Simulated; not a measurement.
# LuBi2O4Cl, PBE: a self-consistent calculation at fixed positions

Program: an electronic-structure code (development build), plane waves with its own PAW datasets. The cell is a known structure type with other elements put in, then strained and with its atoms displaced. It was generated, and needn't be a real material.

## Input

Lengths are in Å, energies in eV and positions fractional. Keys for the starting density, mixing and convergence are left out.

```yaml
crystal:
  lattice:
    - [3.760569, 0.029325, -0.007531]
    - [0.029325, 3.8428, 0.007919]
    - [-0.017882, 0.018803, 8.875268]
  atoms:
    - { symbol: Lu, position: [0.994353, 0.96823, 0.993713] }
    - { symbol: Bi, position: [0.496611, 0.508427, 0.725959] }
    - { symbol: Bi, position: [0.479924, 0.50363, 0.282379] }
    - { symbol: O, position: [0.492269, 0.953826, 0.844679] }
    - { symbol: O, position: [0.976647, 0.522165, 0.859496] }
    - { symbol: O, position: [0.490089, 0.012276, 0.160618] }
    - { symbol: O, position: [0.997841, 0.501609, 0.136638] }
    - { symbol: Cl, position: [0.996741, 0.976813, 0.49825] }
kpoints:
  mp_grid: { grid: [5, 5, 2], shift: [0.0, 0.0, 0.0] }
magnetization:
  spin_polarized: false
scf:
  occupations: { method: fermi_dirac, width: 0.1121 }
  lower_state_search: "off"
hamiltonian:
  pseudopotentials: { kind: paw }
  xc: pbe
basis:
  ecutwfc: 420
```

## Result

- Free energy: -42879.9291 eV per cell, -5359.9911 eV per atom (its zero depends on the PAW datasets)
- Energy extrapolated to zero smearing: -42879.9289 eV per cell
- Valence electrons: 86
- k-points at the start of the run: 26
- Spin: not polarised

Electrons near each atom are the smooth valence density's integral over a sphere (radii in Å: Lu 1.40, Bi 1.40, O 0.95, Cl 1.28). The spheres may overlap, only waves up to 11 Å⁻¹ are summed, and the values aren't ionic charges.

| Atom | Electrons |
|---|---|
| Lu 1 | 23.13 |
| Bi 2 | 12.88 |
| Bi 3 | 12.75 |
| O 4 | 5.78 |
| O 5 | 5.77 |
| O 6 | 5.71 |
| O 7 | 5.70 |
| Cl 8 | 6.20 |

Long-wave Fourier components of the smooth valence density, as its integral over the cell times exp(-iG·r), in electrons:

| h k l | d, Å | Re | Im |
|---|---|---|---|
| 0 0 1 | 8.875 | 26.2 | 0.93 |
| 0 0 2 | 4.438 | -0.49 | 2.83 |
| 0 1 0 | 3.842 | 4.14 | 7.07 |
| 1 0 0 | 3.760 | 4.79 | -0.38 |
| 0 1 1 | 3.532 | 14.0 | 4.35 |
| 0 1 -1 | 3.521 | 18.7 | 3.73 |
| 1 0 -1 | 3.467 | 20.0 | 0.38 |
| 1 0 1 | 3.457 | 17.1 | 1.70 |
| 0 0 3 | 2.958 | 4.76 | 1.44 |
| 0 1 2 | 2.911 | 29.7 | 3.54 |
| 0 1 -2 | 2.899 | 34.3 | 2.18 |
| 1 0 -2 | 2.875 | 36.5 | 1.27 |
| 1 0 2 | 2.863 | 35.6 | 2.22 |
| 1 1 0 | 2.708 | 16.0 | 3.41 |

This state isn't known to be the ground state.
